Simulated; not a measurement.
# Na2O8V2Ca2, r2SCAN: a self-consistent calculation at fixed positions

Program: an electronic-structure code (development build), plane waves with its own PAW datasets. The cell is strained, with displaced atoms. It was generated, and needn't be a real material.

## Input

Lengths are in Å, energies in eV and positions fractional. Keys for the starting density, mixing and convergence are left out.

```yaml
crystal:
  lattice:
    - [2.92314333, 4.62878726, -0.02100024]
    - [2.67047594, -4.46880553, -0.03741997]
    - [0.07102143, -0.01263903, -6.98233469]
  atoms:
    - { symbol: Na, position: [0.50300357, 0.50665397, 0.01021405] }
    - { symbol: Na, position: [0.49446312, 0.4933918, 0.50477372] }
    - { symbol: O, position: [0.24639612, 0.74707577, 0.44005578] }
    - { symbol: O, position: [0.75866701, 0.25959841, 0.93475776] }
    - { symbol: O, position: [0.74224318, 0.2562913, 0.55350599] }
    - { symbol: O, position: [0.24738118, 0.74579447, 0.0593556] }
    - { symbol: O, position: [0.71058685, 0.817015, 0.76100284] }
    - { symbol: O, position: [0.2858441, 0.16686729, 0.25518952] }
    - { symbol: O, position: [0.82996991, 0.70856344, 0.24270918] }
    - { symbol: O, position: [0.18335528, 0.29645787, 0.75126062] }
    - { symbol: V, position: [0.84564327, 0.14129033, 0.75047793] }
    - { symbol: V, position: [0.1531785, 0.85129111, 0.24835273] }
    - { symbol: Ca, position: [0.17419504, 0.83403591, 0.75587842] }
    - { symbol: Ca, position: [0.82536823, 0.17211257, 0.24992743] }
kpoints:
  mp_grid: { grid: [4, 4, 3], shift: [0.0, 0.0, 0.0] }
magnetization:
  spin_polarized: false
scf:
  occupations: { method: fermi_dirac }
  lower_state_search: "off"
hamiltonian:
  pseudopotentials: { kind: paw }
  xc: r2scan
basis:
  ecutwfc: 500
```

## Result

- Free energy: -17016.7265 eV per cell, -1215.4805 eV per atom (its zero depends on the PAW datasets)
- Energy extrapolated to zero smearing: -17016.7265 eV per cell
- Valence electrons: 112
- k-points at the start of the run: 26
- Spin: not polarised

Electrons near each atom are the smooth valence density's integral over a sphere (radii in Å: Na 1.40, O 0.95, V 1.40, Ca 1.40). The spheres may overlap, only waves up to 11 Å⁻¹ are summed, and the values aren't ionic charges.

| Atom | Electrons |
|---|---|
| Na 1 | 8.50 |
| Na 2 | 8.49 |
| O 3 | 5.87 |
| O 4 | 5.89 |
| O 5 | 5.79 |
| O 6 | 5.90 |
| O 7 | 6.02 |
| O 8 | 6.11 |
| O 9 | 5.92 |
| O 10 | 5.83 |
| V 11 | 16.70 |
| V 12 | 17.56 |
| Ca 13 | 8.49 |
| Ca 14 | 8.47 |

Long-wave Fourier components of the smooth valence density, as its integral over the cell times exp(-iG·r), in electrons:

| h k l | d, Å | Re | Im |
|---|---|---|---|
| 0 0 1 | 6.981 | 0.80 | -0.31 |
| 1 0 0 | 4.883 | 5.84 | -0.36 |
| 0 1 0 | 4.643 | 5.52 | 0.49 |
| 1 -1 0 | 4.543 | -4.52 | -0.96 |
| 1 0 1 | 4.031 | -11.4 | 0.29 |
| 1 0 -1 | 3.972 | 12.9 | 0.97 |
| 0 1 1 | 3.902 | 11.9 | 1.82 |
| 0 1 -1 | 3.832 | -11.7 | 1.64 |
| 1 -1 -1 | 3.816 | 20.7 | -0.19 |
| 1 -1 1 | 3.800 | -20.0 | 1.43 |
| 0 0 2 | 3.491 | -21.5 | 0.18 |
| 1 0 2 | 2.861 | -29.0 | 1.37 |
| 1 0 -2 | 2.819 | -28.4 | -1.22 |
| 0 1 2 | 2.817 | -29.4 | 1.46 |

This state isn't known to be the ground state.
